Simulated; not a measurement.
# Os2Ge2O7, r2SCAN with spin-orbit coupling: a self-consistent calculation at fixed positions

Program: an electronic-structure code (development build), plane waves with its own PAW datasets. The cell is a known structure type with other elements put in, at an estimated volume. It was generated, and needn't be a real material.

## Input

Lengths are in Å, energies in eV and positions fractional. Keys for the starting density, mixing and convergence are left out.

```yaml
crystal:
  lattice:
    - [3.090847, 4.079434, 0.0]
    - [3.090847, -4.079434, 0.0]
    - [0.989936, 0.0, -4.465309]
  atoms:
    - { symbol: Os, position: [0.30714, 0.69286, 0.0] }
    - { symbol: Os, position: [0.69286, 0.30714, 0.0] }
    - { symbol: Ge, position: [0.23254, 0.23254, 0.59248] }
    - { symbol: Ge, position: [0.76746, 0.76746, 0.40752] }
    - { symbol: O, position: [0.0, 0.0, 0.5] }
    - { symbol: O, position: [0.4084, 0.4084, 0.2718] }
    - { symbol: O, position: [0.5916, 0.5916, 0.7282] }
    - { symbol: O, position: [0.4049, 0.0733, 0.7879] }
    - { symbol: O, position: [0.9267, 0.5951, 0.2121] }
    - { symbol: O, position: [0.5951, 0.9267, 0.2121] }
    - { symbol: O, position: [0.0733, 0.4049, 0.7879] }
kpoints:
  mp_grid: { grid: [4, 4, 4], shift: [0.5, 0.5, 0.0] }
magnetization:
  noncollinear: true
  spin_orbit: true
scf:
  occupations: { method: cold, width: 0.2174 }
hamiltonian:
  pseudopotentials: { kind: paw_fr }
  xc: r2scan
basis:
  ecutwfc: 500
```

## Result

- Free energy: -35314.5936 eV per cell, -3210.4176 eV per atom (its zero depends on the PAW datasets)
- Energy extrapolated to zero smearing: -35314.5821 eV per cell
- Valence electrons: 102
- k-points at the start of the run: 22
- Spin: spinor wavefunctions, with every site's spin moment under 0.01 μB

Electrons near each atom are the smooth valence density's integral over a sphere (radii in Å: Os 1.40, Ge 1.40, O 0.95). The spheres may overlap, only waves up to 11 Å⁻¹ are summed, and the values aren't ionic charges.

| Atom | Electrons |
|---|---|
| Os 1 | 15.48 |
| Os 2 | 15.48 |
| Ge 3 | 17.09 |
| Ge 4 | 17.09 |
| O 5 | 6.22 |
| O 6 | 6.05 |
| O 7 | 6.05 |
| O 8 | 6.02 |
| O 9 | 6.02 |
| O 10 | 6.02 |
| O 11 | 6.02 |

Long-wave Fourier components of the smooth valence density, as its integral over the cell times exp(-iG·r), in electrons:

| h k l | d, Å | Re | Im |
|---|---|---|---|
| 0 1 0 | 4.852 | -9.10 | 0.00 |
| 1 0 0 | 4.852 | -9.10 | 0.00 |
| 0 0 1 | 4.465 | 3.32 | 0.00 |
| 1 -1 0 | 4.079 | 9.92 | 0.00 |
| 0 1 1 | 3.614 | 2.64 | 0.00 |
| 1 0 1 | 3.614 | 2.64 | 0.00 |
| 0 1 -1 | 3.033 | -26.0 | 0.00 |
| 1 0 -1 | 3.033 | -26.0 | 0.00 |
| 1 1 0 | 3.018 | -9.86 | 0.00 |
| 1 -1 1 | 3.012 | -37.4 | 0.00 |
| 1 -1 -1 | 3.012 | -37.4 | 0.00 |
| 1 1 1 | 2.797 | 35.1 | 0.00 |
| 1 -2 0 | 2.479 | 11.0 | 0.00 |
| 2 -1 0 | 2.479 | 11.0 | 0.00 |

A later search on this cell and these settings reached a lower state, so the state above isn't the ground state.
